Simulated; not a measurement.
# Bi2Cu4O6, PBE +U: a self-consistent calculation at fixed positions

Program: an electronic-structure code (development build), plane waves with its own PAW datasets. The cell is a known structure type with other elements put in, then strained and with its atoms displaced. It was generated, and needn't be a real material.

## Input

Lengths are in Å, energies in eV and positions fractional. Keys for the starting density, mixing and convergence are left out.

```yaml
crystal:
  lattice:
    - [9.937351, -0.022063, 0.003058]
    - [-0.009206, 4.13251, 0.013077]
    - [0.001077, 0.011041, 3.491157]
  atoms:
    - { symbol: Bi, position: [0.248843, 0.247862, 0.34276] }
    - { symbol: Bi, position: [0.74313, 0.749865, 0.664345] }
    - { symbol: Cu, position: [0.084683, 0.752262, 0.847007] }
    - { symbol: Cu, position: [0.417526, 0.748034, 0.84542] }
    - { symbol: Cu, position: [0.584541, 0.257091, 0.134571] }
    - { symbol: Cu, position: [0.913974, 0.249584, 0.149418] }
    - { symbol: O, position: [0.075973, 0.238541, 0.860076] }
    - { symbol: O, position: [0.424614, 0.252529, 0.875383] }
    - { symbol: O, position: [0.577243, 0.742583, 0.117731] }
    - { symbol: O, position: [0.921681, 0.745245, 0.118038] }
    - { symbol: O, position: [0.245393, 0.752549, 0.599266] }
    - { symbol: O, position: [0.746823, 0.24825, 0.405819] }
kpoints:
  mp_grid: { grid: [2, 4, 5], shift: [0.0, 0.5, 0.5] }
magnetization:
  spin_polarized: true
scf:
  occupations: { method: gaussian, width: 0.08 }
hamiltonian:
  pseudopotentials: { kind: paw }
  xc: pbe
  hubbard:
    projectors: all-electron-ortho-atomic
    sites: [{ species: Cu, l: d, u_eff: 5.83 }]
total_charge: -2
basis:
  ecutwfc: 420
```

## Result

- Free energy: -54658.7342 eV per cell, -4554.8945 eV per atom (its zero depends on the PAW datasets)
- Energy extrapolated to zero smearing: -54658.7342 eV per cell
- Valence electrons: 144
- k-points at the start of the run: 20
- Spin: collinear, with every site's spin moment under 0.01 μB

Electrons near each atom are the smooth valence density's integral over a sphere (radii in Å: Bi 1.40, Cu 1.40, O 0.95). The spheres may overlap, only waves up to 11 Å⁻¹ are summed, and the values aren't ionic charges.

| Atom | Electrons |
|---|---|
| Bi 1 | 12.94 |
| Bi 2 | 12.96 |
| Cu 3 | 19.57 |
| Cu 4 | 19.41 |
| Cu 5 | 19.57 |
| Cu 6 | 19.34 |
| O 7 | 5.71 |
| O 8 | 5.73 |
| O 9 | 5.75 |
| O 10 | 5.71 |
| O 11 | 5.80 |
| O 12 | 5.78 |

Long-wave Fourier components of the smooth valence density, as its integral over the cell times exp(-iG·r), in electrons:

| h k l | d, Å | Re | Im |
|---|---|---|---|
| 1 0 0 | 9.937 | -0.68 | 0.47 |
| 2 0 0 | 4.969 | 12.2 | -1.72 |
| 0 1 0 | 4.132 | -0.50 | 0.01 |
| 1 -1 0 | 3.822 | -12.2 | -0.55 |
| 1 1 0 | 3.810 | 15.2 | -1.10 |
| 0 0 1 | 3.491 | 33.3 | 2.36 |
| 3 0 0 | 3.312 | -0.41 | 0.08 |
| 1 0 1 | 3.294 | 20.6 | 0.81 |
| 1 0 -1 | 3.293 | -22.9 | 2.50 |
| 2 -1 0 | 3.184 | -1.55 | -0.40 |
| 2 1 0 | 3.170 | 0.41 | 0.40 |
| 2 0 1 | 2.857 | 40.4 | 1.19 |
| 2 0 -1 | 2.856 | 36.9 | -1.31 |
| 0 1 1 | 2.675 | -49.6 | 0.02 |

This state isn't known to be the ground state.
